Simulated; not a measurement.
# Li6Nd2As4, PBE: a self-consistent calculation at fixed positions

Program: an electronic-structure code (development build), plane waves with its own PAW datasets. The cell is a known structure type with other elements put in, at an estimated volume. It was generated, and needn't be a real material.

## Input

Lengths are in Å, energies in eV and positions fractional. Keys for the starting density, mixing and convergence are left out.

```yaml
crystal:
  lattice:
    - [0.0, 7.53970501, 0.0]
    - [-2.17652589, 3.76985251, 6.93371899]
    - [2.17652589, 3.76985251, 6.93371899]
  atoms:
    - { symbol: Li, position: [0.01285, 0.32055, 0.32045] }
    - { symbol: Li, position: [0.51285, 0.82055, 0.82045] }
    - { symbol: Li, position: [0.48715, 0.17945, 0.17955] }
    - { symbol: Li, position: [0.98715, 0.67945, 0.67955] }
    - { symbol: Li, position: [0.25, 0.75, 0.75] }
    - { symbol: Li, position: [0.75, 0.25, 0.25] }
    - { symbol: Nd, position: [0.0, 0.0, 0.0], spin: 3.0 }
    - { symbol: Nd, position: [0.5, 0.5, 0.5], spin: -3.0 }
    - { symbol: As, position: [0.20804, 0.12536, 0.12526] }
    - { symbol: As, position: [0.70804, 0.62536, 0.62526] }
    - { symbol: As, position: [0.29196, 0.37464, 0.37474] }
    - { symbol: As, position: [0.79196, 0.87464, 0.87474] }
kpoints:
  mp_grid: { grid: [3, 4, 4], shift: [0.5, 0.5, 0.5] }
magnetization:
  spin_polarized: true
scf:
  occupations: { method: fermi_dirac }
hamiltonian:
  pseudopotentials: { kind: paw }
  xc: pbe
basis:
  ecutwfc: 420
```

## Result

- Free energy: -35326.4266 eV per cell, -2943.8689 eV per atom (its zero depends on the PAW datasets)
- Energy extrapolated to zero smearing: -35326.3608 eV per cell
- Valence electrons: 106
- k-points at the start of the run: 24
- Spin: collinear
- Total spin moment of the cell: about 0.0 μB

Electrons near each atom are the smooth valence density's integral over a sphere (radii in Å: Li 1.40, Nd 1.40, As 1.40). The spheres may overlap, only waves up to 11 Å⁻¹ are summed, and the values aren't ionic charges. The spin moments are the program's own, from other spheres that don't overlap.

| Atom | Electrons | Spin moment, μB |
|---|---|---|
| Li 1 | 2.86 | 0.01 |
| Li 2 | 2.86 | -0.01 |
| Li 3 | 2.86 | -0.01 |
| Li 4 | 2.86 | 0.01 |
| Li 5 | 2.59 | 0.00 |
| Li 6 | 2.59 | 0.00 |
| Nd 7 | 11.49 | 3.17 |
| Nd 8 | 11.49 | -3.17 |
| As 9 | 14.14 | 0.02 |
| As 10 | 14.14 | -0.02 |
| As 11 | 14.14 | -0.02 |
| As 12 | 14.14 | 0.02 |

Long-wave Fourier components of the smooth valence density, as its integral over the cell times exp(-iG·r), in electrons:

| h k l | d, Å | Re | Im |
|---|---|---|---|
| 0 1 1 | 6.934 | 11.5 | 0.00 |
| 1 0 1 | 3.770 | -6.56 | 0.00 |
| 1 1 0 | 3.770 | -6.59 | 0.00 |
| 2 1 1 | 3.770 | -6.55 | 0.00 |
| 0 2 2 | 3.467 | -26.5 | 0.00 |
| 1 1 2 | 3.312 | -18.7 | 0.00 |
| 1 2 1 | 3.312 | -18.6 | 0.00 |
| 1 -1 0 | 3.312 | 45.5 | 0.00 |
| 1 0 -1 | 3.312 | 45.5 | 0.00 |
| 2 2 2 | 3.312 | 45.5 | 0.00 |
| 2 0 0 | 3.312 | -18.6 | 0.00 |
| 1 2 3 | 2.552 | 26.7 | 0.00 |
| 1 3 2 | 2.552 | 26.7 | 0.00 |
| 1 -2 -1 | 2.552 | 38.0 | 0.00 |

This state isn't known to be the ground state. An open f shell has many self-consistent states, and a run often ends in a higher one.
